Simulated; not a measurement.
# GeAg2Sn2, PBE: a self-consistent calculation at fixed positions

Program: an electronic-structure code (development build), plane waves with its own PAW datasets. The cell is a known structure type with other elements put in, then strained and with its atoms displaced. It was generated, and needn't be a real material.

## Input

Lengths are in Å, energies in eV and positions fractional. Keys for the starting density, mixing and convergence are left out.

```yaml
crystal:
  lattice:
    - [-0.035764, 4.562417, 0.027195]
    - [4.61214, -0.035764, -0.033261]
    - [2.32743, 2.231241, -5.398782]
  atoms:
    - { symbol: Ge, position: [0.974816, 0.978519, 0.021497] }
    - { symbol: Ag, position: [0.742958, 0.256425, 0.49103] }
    - { symbol: Ag, position: [0.212759, 0.705451, 0.506542] }
    - { symbol: Sn, position: [0.386129, 0.395068, 0.23966] }
    - { symbol: Sn, position: [0.625745, 0.615696, 0.73138] }
kpoints:
  mp_grid: { grid: [4, 4, 4], shift: [0.5, 0.5, 0.0] }
magnetization:
  spin_polarized: false
scf:
  occupations: { method: fermi_dirac }
  lower_state_search: "off"
hamiltonian:
  pseudopotentials: { kind: paw }
  xc: pbe
basis:
  ecutwfc: 420
```

## Result

- Free energy: -31522.0829 eV per cell, -6304.4166 eV per atom (its zero depends on the PAW datasets)
- Energy extrapolated to zero smearing: -31522.0390 eV per cell
- Valence electrons: 80
- k-points at the start of the run: 32
- Spin: not polarised

Electrons near each atom are the smooth valence density's integral over a sphere (radii in Å: Ge 1.40, Ag 1.40, Sn 1.40). The spheres may overlap, only waves up to 11 Å⁻¹ are summed, and the values aren't ionic charges.

| Atom | Electrons |
|---|---|
| Ge 1 | 12.34 |
| Ag 2 | 18.25 |
| Ag 3 | 18.28 |
| Sn 4 | 12.40 |
| Sn 5 | 12.47 |

Long-wave Fourier components of the smooth valence density, as its integral over the cell times exp(-iG·r), in electrons:

| h k l | d, Å | Re | Im |
|---|---|---|---|
| 0 0 1 | 5.395 | -21.6 | -1.92 |
| 0 1 1 | 4.263 | 1.83 | -0.30 |
| 1 0 0 | 4.220 | -1.10 | 2.73 |
| 0 1 0 | 4.218 | -9.57 | 1.46 |
| 1 0 1 | 4.184 | -3.82 | -0.68 |
| 1 -1 0 | 3.268 | 0.71 | -0.35 |
| 1 1 1 | 3.218 | 1.85 | -4.94 |
| 0 1 2 | 2.856 | 20.0 | 0.37 |
| 1 0 -1 | 2.841 | 16.2 | 0.83 |
| 1 -1 -1 | 2.819 | 31.8 | 1.87 |
| 0 1 -1 | 2.817 | 23.9 | 1.76 |
| 1 0 2 | 2.808 | 20.6 | 0.64 |
| 1 -1 1 | 2.773 | 33.1 | -0.33 |
| 1 1 2 | 2.766 | 28.9 | 6.27 |

This state isn't known to be the ground state.
